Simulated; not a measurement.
# SnVFe2, a composed functional: a self-consistent calculation at fixed positions

Program: an electronic-structure code (development build), plane waves with its own PAW datasets. The cell is strained, with displaced atoms. It was generated, and needn't be a real material.

## Input

Lengths are in Å, energies in eV and positions fractional. Keys for the starting density, mixing and convergence are left out.

```yaml
crystal:
  lattice:
    - [-0.000625, 3.03448, 3.039044]
    - [3.037266, 0.000291, 3.038127]
    - [3.036836, 3.033133, 0.000721]
  atoms:
    - { symbol: Sn, position: [0.023492, 0.001197, 0.02327], spin: 0.0 }
    - { symbol: V, position: [0.505189, 0.48127, 0.526683], spin: 2.0 }
    - { symbol: Fe, position: [0.329798, 0.230536, 0.20889], spin: 4.0 }
    - { symbol: Fe, position: [0.773715, 0.726591, 0.767636], spin: 4.0 }
kpoints:
  mp_grid: { grid: [5, 5, 5], shift: [0, 0, 0] }
magnetization:
  spin_polarized: true
scf:
  occupations: { method: methfessel_paxton, width: 0.0171 }
hamiltonian:
  pseudopotentials: { kind: paw }
  xc:
    exchange: pbe
    correlation: pbe
    exx: { coeff: 0.115, omega: 0.293 }
basis:
  ecutwfc: 420
```

## Result

- Free energy: -17896.6639 eV per cell, -4474.1660 eV per atom (its zero depends on the PAW datasets)
- Energy extrapolated to zero smearing: -17896.6640 eV per cell
- Valence electrons: 59
- k-points at the start of the run: 63
- Spin: collinear
- Total spin moment of the cell: about 2.9 μB

Electrons near each atom are the smooth valence density's integral over a sphere (radii in Å: Sn 1.40, V 1.40, Fe 1.40). The spheres may overlap, only waves up to 11 Å⁻¹ are summed, and the values aren't ionic charges. The spin moments are the program's own, from other spheres that don't overlap.

| Atom | Electrons | Spin moment, μB |
|---|---|---|
| Sn 1 | 12.70 | -0.01 |
| V 2 | 12.30 | -1.34 |
| Fe 3 | 15.94 | 2.30 |
| Fe 4 | 15.87 | 2.40 |

Long-wave Fourier components of the smooth valence density, as the integral over the cell of the density times exp(-iG·r), in electrons:

| h k l | d, Å | Re | Im |
|---|---|---|---|
| 1 0 0 | 3.507 | -4.26 | 0.33 |
| 1 1 1 | 3.506 | -0.28 | -2.00 |
| 0 1 0 | 3.506 | -0.24 | -1.21 |
| 0 0 1 | 3.505 | 4.61 | 0.54 |
| 1 1 0 | 3.038 | -5.75 | 3.78 |
| 0 1 1 | 3.037 | -5.71 | -6.46 |
| 1 0 1 | 3.034 | -6.24 | 1.69 |
| 1 0 -1 | 2.148 | 27.2 | -5.70 |
| 1 2 1 | 2.148 | 29.5 | -1.19 |
| 2 1 1 | 2.147 | 27.2 | -10.7 |
| 1 -1 0 | 2.147 | 27.5 | -9.58 |
| 0 1 -1 | 2.146 | 29.0 | 3.57 |
| 1 1 2 | 2.146 | 28.6 | -4.73 |
| 2 1 0 | 1.832 | 4.07 | -4.36 |

This state isn't known to be the ground state.
